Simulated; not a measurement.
# AgHg2Nb, a composed functional: a self-consistent calculation at fixed positions

Program: an electronic-structure code (development build), plane waves with its own PAW datasets. The cell is a known structure type with other elements put in, at an estimated volume. It was generated, and needn't be a real material.

## Input

Lengths are in Å, energies in eV and positions fractional. Keys for the starting density, mixing and convergence are left out.

```yaml
crystal:
  lattice:
    - [4.18161, 0.0, 0.0]
    - [0.0, 4.18161, 0.0]
    - [0.0, 0.0, 4.090924]
  atoms:
    - { symbol: Ag, position: [0.0, 0.0, 0.0] }
    - { symbol: Hg, position: [0.0, 0.5, 0.5] }
    - { symbol: Hg, position: [0.5, 0.0, 0.5] }
    - { symbol: Nb, position: [0.5, 0.5, 0.0] }
kpoints:
  mp_grid: { grid: [4, 4, 5], shift: [0.0, 0.0, 0.5] }
magnetization:
  spin_polarized: false
scf:
  occupations: { method: fermi_dirac }
  lower_state_search: "off"
hamiltonian:
  pseudopotentials: { kind: paw }
  xc: { exchange: pbe, correlation: pbe }
basis:
  ecutwfc: 420
```

## Result

- Free energy: -39768.1805 eV per cell, -9942.0451 eV per atom (its zero depends on the PAW datasets)
- Energy extrapolated to zero smearing: -39768.1157 eV per cell
- Valence electrons: 72
- k-points at the start of the run: 18
- Spin: not polarised

Electrons near each atom are the smooth valence density's integral over a sphere (radii in Å: Ag 1.40, Hg 1.40, Nb 1.40). The spheres may overlap, only waves up to 11 Å⁻¹ are summed, and the values aren't ionic charges.

| Atom | Electrons |
|---|---|
| Ag 1 | 18.24 |
| Hg 2 | 18.82 |
| Hg 3 | 18.82 |
| Nb 4 | 11.21 |

Long-wave Fourier components of the smooth valence density, as its integral over the cell times exp(-iG·r), in electrons:

| h k l | d, Å | Re | Im |
|---|---|---|---|
| 0 1 0 | 4.182 | 6.15 | 0.00 |
| 1 0 0 | 4.182 | 6.15 | 0.00 |
| 0 0 1 | 4.091 | -6.60 | 0.00 |
| 1 1 0 | 2.957 | -5.59 | 0.00 |
| 1 -1 0 | 2.957 | -5.59 | 0.00 |
| 0 1 1 | 2.924 | 5.88 | 0.00 |
| 0 1 -1 | 2.924 | 5.88 | 0.00 |
| 1 0 1 | 2.924 | 5.88 | 0.00 |
| 1 0 -1 | 2.924 | 5.88 | 0.00 |
| 1 1 1 | 2.396 | 35.2 | 0.00 |
| 1 1 -1 | 2.396 | 35.2 | 0.00 |
| 1 -1 1 | 2.396 | 35.2 | 0.00 |
| 1 -1 -1 | 2.396 | 35.2 | 0.00 |
| 0 2 0 | 2.091 | 29.5 | 0.00 |

This state isn't known to be the ground state.
